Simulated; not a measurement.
# Mg2K2Br2, r2SCAN: a self-consistent calculation at fixed positions

Program: an electronic-structure code (development build), plane waves with its own PAW datasets. The cell is a known structure type with other elements put in, then strained and with its atoms displaced. It was generated, and needn't be a real material.

## Input

Lengths are in Å, energies in eV and positions fractional. Keys for the starting density, mixing and convergence are left out.

```yaml
crystal:
  lattice:
    - [5.105095, 0.008639, -0.032322]
    - [0.008639, 5.045463, 0.014478]
    - [-0.052175, 0.02337, 8.128902]
  atoms:
    - { symbol: Mg, position: [0.965296, 0.988008, 0.021004] }
    - { symbol: Mg, position: [0.475466, 0.52645, 0.005399] }
    - { symbol: K, position: [0.549782, 0.041569, 0.674004] }
    - { symbol: K, position: [0.97539, 0.511108, 0.34499] }
    - { symbol: Br, position: [0.481013, 0.018861, 0.251545] }
    - { symbol: Br, position: [0.021407, 0.523285, 0.777157] }
kpoints:
  mp_grid: { grid: [4, 4, 3], shift: [0.5, 0.5, 0.5] }
magnetization:
  spin_polarized: false
scf:
  occupations: { method: fermi_dirac }
  lower_state_search: "off"
hamiltonian:
  pseudopotentials: { kind: paw }
  xc: r2scan
total_charge: 1
basis:
  ecutwfc: 500
```

## Result

- Free energy: -12531.3376 eV per cell, -2088.5563 eV per atom (its zero depends on the PAW datasets)
- Energy extrapolated to zero smearing: -12531.3014 eV per cell
- Valence electrons: 51
- k-points at the start of the run: 24
- Spin: not polarised

Electrons near each atom are the smooth valence density's integral over a sphere (radii in Å: Mg 1.40, K 1.40, Br 1.40). The spheres may overlap, only waves up to 11 Å⁻¹ are summed, and the values aren't ionic charges.

| Atom | Electrons |
|---|---|
| Mg 1 | 8.65 |
| Mg 2 | 8.64 |
| K 3 | 7.79 |
| K 4 | 7.79 |
| Br 5 | 6.04 |
| Br 6 | 6.03 |

Long-wave Fourier components of the smooth valence density, as its integral over the cell times exp(-iG·r), in electrons:

| h k l | d, Å | Re | Im |
|---|---|---|---|
| 0 0 1 | 8.128 | 11.4 | -1.15 |
| 1 0 0 | 5.105 | 0.14 | 2.48 |
| 0 1 0 | 5.045 | -0.10 | 0.89 |
| 1 0 -1 | 4.348 | 0.60 | 1.31 |
| 1 0 1 | 4.298 | -0.77 | -3.26 |
| 0 1 1 | 4.298 | 0.71 | 3.50 |
| 0 1 -1 | 4.276 | -0.81 | 1.66 |
| 0 0 2 | 4.064 | 1.17 | -0.35 |
| 1 1 0 | 3.595 | -3.47 | 5.80 |
| 1 -1 0 | 3.582 | -4.40 | 1.50 |
| 1 -1 -1 | 3.294 | 20.9 | 5.56 |
| 1 1 -1 | 3.293 | 22.6 | 1.59 |
| 1 1 1 | 3.282 | 15.2 | 0.47 |
| 1 -1 1 | 3.262 | 17.2 | 2.19 |

This state isn't known to be the ground state.
